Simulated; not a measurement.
# Sr2CuO2Cl2, RPBE with spin-orbit coupling: a self-consistent calculation at fixed positions

Program: an electronic-structure code (development build), plane waves with its own PAW datasets. The cell is a known structure type with other elements put in, at an estimated volume. It was generated, and needn't be a real material.

## Input

Lengths are in Å, energies in eV and positions fractional. Keys for the starting density, mixing and convergence are left out.

```yaml
crystal:
  lattice:
    - [0.0, 3.93431201, 0.0]
    - [3.93431201, 0.0, 0.0]
    - [1.967156, 1.967156, -8.44630152]
  atoms:
    - { symbol: Sr, position: [0.395, 0.395, 0.21] }
    - { symbol: Sr, position: [0.605, 0.605, 0.79] }
    - { symbol: Cu, position: [0.0, 0.0, 0.0], spin: 1, spin_axis: [0.22121, 0.22121, -0.94981] }
    - { symbol: O, position: [0.5, 0.0, 0.0] }
    - { symbol: O, position: [0.0, 0.5, 0.0] }
    - { symbol: Cl, position: [0.147, 0.147, 0.706] }
    - { symbol: Cl, position: [0.853, 0.853, 0.294] }
kpoints:
  mp_grid: { grid: [5, 5, 2], shift: [0.5, 0.5, 0.5] }
magnetization:
  noncollinear: true
  spin_orbit: true
scf:
  occupations: { method: gaussian, width: 0.1702 }
hamiltonian:
  pseudopotentials: { kind: paw_fr }
  xc: rpbe
basis:
  ecutwfc: 420
```

## Result

- Free energy: -17046.8070 eV per cell, -2435.2581 eV per atom (its zero depends on the PAW datasets)
- Energy extrapolated to zero smearing: -17046.7960 eV per cell
- Valence electrons: 65
- k-points at the start of the run: 15
- Spin: spinor wavefunctions, with every site's spin moment under 0.01 μB

Electrons near each atom are the smooth valence density's integral over a sphere (radii in Å: Sr 1.40, Cu 1.40, O 0.95, Cl 1.28). The spheres may overlap, only waves up to 11 Å⁻¹ are summed, and the values aren't ionic charges.

| Atom | Electrons |
|---|---|
| Sr 1 | 8.11 |
| Sr 2 | 8.11 |
| Cu 3 | 19.18 |
| O 4 | 5.68 |
| O 5 | 5.68 |
| Cl 6 | 6.36 |
| Cl 7 | 6.36 |

Long-wave Fourier components of the smooth valence density, as its integral over the cell times exp(-iG·r), in electrons:

| h k l | d, Å | Re | Im |
|---|---|---|---|
| 0 0 1 | 8.446 | 30.9 | 0.00 |
| 0 0 2 | 4.223 | 7.24 | 0.00 |
| 0 1 0 | 3.832 | 12.1 | 0.00 |
| 1 0 0 | 3.832 | 12.1 | 0.00 |
| 0 1 1 | 3.832 | 12.1 | 0.00 |
| 1 0 1 | 3.832 | 12.1 | 0.00 |
| 0 1 -1 | 3.225 | 11.6 | 0.00 |
| 1 0 -1 | 3.225 | 11.6 | 0.00 |
| 0 1 2 | 3.225 | 11.6 | 0.00 |
| 1 0 2 | 3.225 | 11.6 | 0.00 |
| 0 0 3 | 2.815 | 21.5 | 0.00 |
| 1 1 1 | 2.782 | 20.2 | 0.00 |
| 1 -1 0 | 2.782 | 20.2 | 0.00 |
| 1 1 0 | 2.642 | 5.72 | 0.00 |

This state isn't known to be the ground state.
